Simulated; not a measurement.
# Sn4Hf4, r2SCAN: a self-consistent calculation at fixed positions

Program: an electronic-structure code (development build), plane waves with its own PAW datasets. The cell matches entry 2310242 of the Crystallography Open Database, at 1.008 times its volume per atom.

## Input

Lengths are in Å, energies in eV and positions fractional. Keys for the starting density, mixing and convergence are left out.

```yaml
crystal:
  lattice:
    - [5.608513, 0.0, 0.0]
    - [0.0, 5.608513, 0.0]
    - [0.0, 0.0, 5.608513]
  atoms:
    - { symbol: Sn, position: [0.845, 0.845, 0.845] }
    - { symbol: Sn, position: [0.655, 0.155, 0.345] }
    - { symbol: Sn, position: [0.345, 0.655, 0.155] }
    - { symbol: Sn, position: [0.155, 0.345, 0.655] }
    - { symbol: Hf, position: [0.155, 0.155, 0.155] }
    - { symbol: Hf, position: [0.345, 0.845, 0.655] }
    - { symbol: Hf, position: [0.655, 0.345, 0.845] }
    - { symbol: Hf, position: [0.845, 0.655, 0.345] }
kpoints:
  mp_grid: { grid: [3, 3, 3], shift: [0.0, 0.0, 0.0] }
magnetization:
  spin_polarized: false
scf:
  occupations: { method: fermi_dirac }
  lower_state_search: "off"
hamiltonian:
  pseudopotentials: { kind: paw }
  xc: r2scan
basis:
  ecutwfc: 500
```

## Result

- Free energy: -87089.0089 eV per cell, -10886.1261 eV per atom (its zero depends on the PAW datasets)
- Energy extrapolated to zero smearing: -87088.9151 eV per cell
- Valence electrons: 160
- k-points at the start of the run: 4
- Spin: not polarised

Electrons near each atom are the smooth valence density's integral over a sphere (radii in Å: Sn 1.40, Hf 1.40). The spheres may overlap, only waves up to 11 Å⁻¹ are summed, and the values aren't ionic charges.

| Atom | Electrons |
|---|---|
| Sn 1 | 12.46 |
| Sn 2 | 12.46 |
| Sn 3 | 12.46 |
| Sn 4 | 12.46 |
| Hf 5 | 23.90 |
| Hf 6 | 23.90 |
| Hf 7 | 23.90 |
| Hf 8 | 23.90 |

Long-wave Fourier components of the smooth valence density, as its integral over the cell times exp(-iG·r), in electrons:

| h k l | d, Å | Re | Im |
|---|---|---|---|
| 0 1 1 | 3.966 | 0.00 | -19.1 |
| 0 1 -1 | 3.966 | 0.00 | -19.1 |
| 1 0 1 | 3.966 | 0.00 | -19.1 |
| 1 0 -1 | 3.966 | 0.00 | 19.1 |
| 1 1 0 | 3.966 | 0.00 | -19.1 |
| 1 -1 0 | 3.966 | 0.00 | -19.1 |
| 1 1 1 | 3.238 | 19.0 | 21.4 |
| 1 1 -1 | 3.238 | 19.0 | -21.4 |
| 1 -1 1 | 3.238 | 19.0 | -21.4 |
| 1 -1 -1 | 3.238 | 19.0 | 21.4 |
| 0 0 2 | 2.804 | -35.6 | 0.00 |
| 0 2 0 | 2.804 | -35.6 | 0.00 |
| 2 0 0 | 2.804 | -35.6 | 0.00 |
| 0 1 2 | 2.508 | 0.00 | -17.2 |

This state isn't known to be the ground state.
